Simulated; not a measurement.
# OsZr, r2SCAN: a self-consistent calculation at fixed positions

Program: an electronic-structure code (development build), plane waves with its own PAW datasets. The cell is a known structure type with other elements put in, at an estimated volume. It was generated, and needn't be a real material.

## Input

Lengths are in Å, energies in eV and positions fractional. Keys for the starting density, mixing and convergence are left out.

```yaml
crystal:
  lattice:
    - [3.125795, 0.0, 0.0]
    - [0.0, 3.125795, 0.0]
    - [0.0, 0.0, 3.125795]
  atoms:
    - { symbol: Os, position: [0.5, 0.5, 0.5] }
    - { symbol: Zr, position: [0.0, 0.0, 0.0] }
kpoints:
  mp_grid: { grid: [6, 6, 6], shift: [0.0, 0.0, 0.0] }
magnetization:
  spin_polarized: false
scf:
  occupations: { method: fermi_dirac }
  lower_state_search: "off"
hamiltonian:
  pseudopotentials: { kind: paw }
  xc: r2scan
basis:
  ecutwfc: 500
```

## Result

- Free energy: -15593.3663 eV per cell, -7796.6832 eV per atom (its zero depends on the PAW datasets)
- Energy extrapolated to zero smearing: -15593.3554 eV per cell
- Valence electrons: 28
- k-points at the start of the run: 20
- Spin: not polarised

Electrons near each atom are the smooth valence density's integral over a sphere (radii in Å: Os 1.40, Zr 1.40). The spheres may overlap, only waves up to 11 Å⁻¹ are summed, and the values aren't ionic charges.

| Atom | Electrons |
|---|---|
| Os 1 | 15.25 |
| Zr 2 | 10.63 |

Long-wave Fourier components of the smooth valence density, as its integral over the cell times exp(-iG·r), in electrons:

| h k l | d, Å | Re | Im |
|---|---|---|---|
| 0 0 1 | 3.126 | -3.27 | 0.00 |
| 0 1 0 | 3.126 | -3.27 | 0.00 |
| 1 0 0 | 3.126 | -3.27 | 0.00 |
| 0 1 1 | 2.210 | 9.87 | 0.00 |
| 0 1 -1 | 2.210 | 9.87 | 0.00 |
| 1 0 1 | 2.210 | 9.87 | 0.00 |
| 1 0 -1 | 2.210 | 9.87 | 0.00 |
| 1 1 0 | 2.210 | 9.87 | 0.00 |
| 1 -1 0 | 2.210 | 9.87 | 0.00 |
| 1 1 1 | 1.805 | -1.58 | 0.00 |
| 1 1 -1 | 1.805 | -1.58 | 0.00 |
| 1 -1 1 | 1.805 | -1.58 | 0.00 |
| 1 -1 -1 | 1.805 | -1.58 | 0.00 |
| 0 0 2 | 1.563 | 4.44 | 0.00 |

This state isn't known to be the ground state.
